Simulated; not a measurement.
# SrAu4Pd, PBE with spin-orbit coupling: a self-consistent calculation at fixed positions

Program: an electronic-structure code (development build), plane waves with its own PAW datasets. The cell is a crystal's, with a point defect. It was generated, and needn't be a real material.

## Input

Lengths are in Å, energies in eV and positions fractional. Keys for the starting density, mixing and convergence are left out.

```yaml
crystal:
  lattice:
    - [2.751813, 4.770458, 0.003359]
    - [-2.733009, 4.759601, 0.009917]
    - [-0.00538, 0.006288, 4.496121]
  atoms:
    - { symbol: Sr, position: [0.971631, 0.007139, 0.013911] }
    - { symbol: Au, position: [0.397708, 0.214075, 0.04395] }
    - { symbol: Au, position: [0.646393, 0.609914, 0.933177] }
    - { symbol: Pd, position: [0.488679, 0.549031, 0.523107], spin: 1, spin_axis: [-0.0012, 0.0014, 1.0] }
    - { symbol: Au, position: [0.520567, 0.994085, 0.48125] }
    - { symbol: Au, position: [0.996376, 0.51399, 0.425309] }
kpoints:
  mp_grid: { grid: [4, 4, 4], shift: [0.0, 0.5, 0.5] }
magnetization:
  noncollinear: true
  spin_orbit: true
scf:
  occupations: { method: gaussian, width: 0.2996 }
hamiltonian:
  pseudopotentials: { kind: paw_fr }
  xc: pbe
basis:
  ecutwfc: 420
```

## Result

- Free energy: -63265.0727 eV per cell, -10544.1788 eV per atom (its zero depends on the PAW datasets)
- Energy extrapolated to zero smearing: -63265.0241 eV per cell
- Valence electrons: 104
- k-points at the start of the run: 64
- Spin: spinor wavefunctions, with every site's spin moment under 0.01 μB

Electrons near each atom are the smooth valence density's integral over a sphere (radii in Å: Sr 1.40, Au 1.40, Pd 1.40). The spheres may overlap, only waves up to 11 Å⁻¹ are summed, and the values aren't ionic charges.

| Atom | Electrons |
|---|---|
| Sr 1 | 8.12 |
| Au 2 | 18.28 |
| Au 3 | 18.32 |
| Pd 4 | 17.80 |
| Au 5 | 18.35 |
| Au 6 | 17.96 |

Long-wave Fourier components of the smooth valence density, as its integral over the cell times exp(-iG·r), in electrons:

| h k l | d, Å | Re | Im |
|---|---|---|---|
| 1 1 0 | 4.765 | -21.9 | -5.62 |
| 1 0 0 | 4.762 | -29.8 | 5.57 |
| 0 1 0 | 4.746 | -15.8 | 0.93 |
| 0 0 1 | 4.496 | -7.97 | -5.05 |
| 1 1 1 | 3.275 | 15.3 | 8.91 |
| 1 0 -1 | 3.270 | 7.36 | 8.63 |
| 0 1 1 | 3.269 | 2.75 | -12.6 |
| 1 0 1 | 3.268 | -3.80 | -5.01 |
| 1 1 -1 | 3.266 | -1.32 | -12.8 |
| 0 1 -1 | 3.258 | 15.9 | -7.17 |
| 2 1 0 | 2.754 | 12.4 | 6.71 |
| 1 2 0 | 2.744 | 6.77 | 22.5 |
| 1 -1 0 | 2.742 | 7.42 | -6.79 |
| 2 2 0 | 2.382 | 21.8 | -14.6 |

This state isn't known to be the ground state.
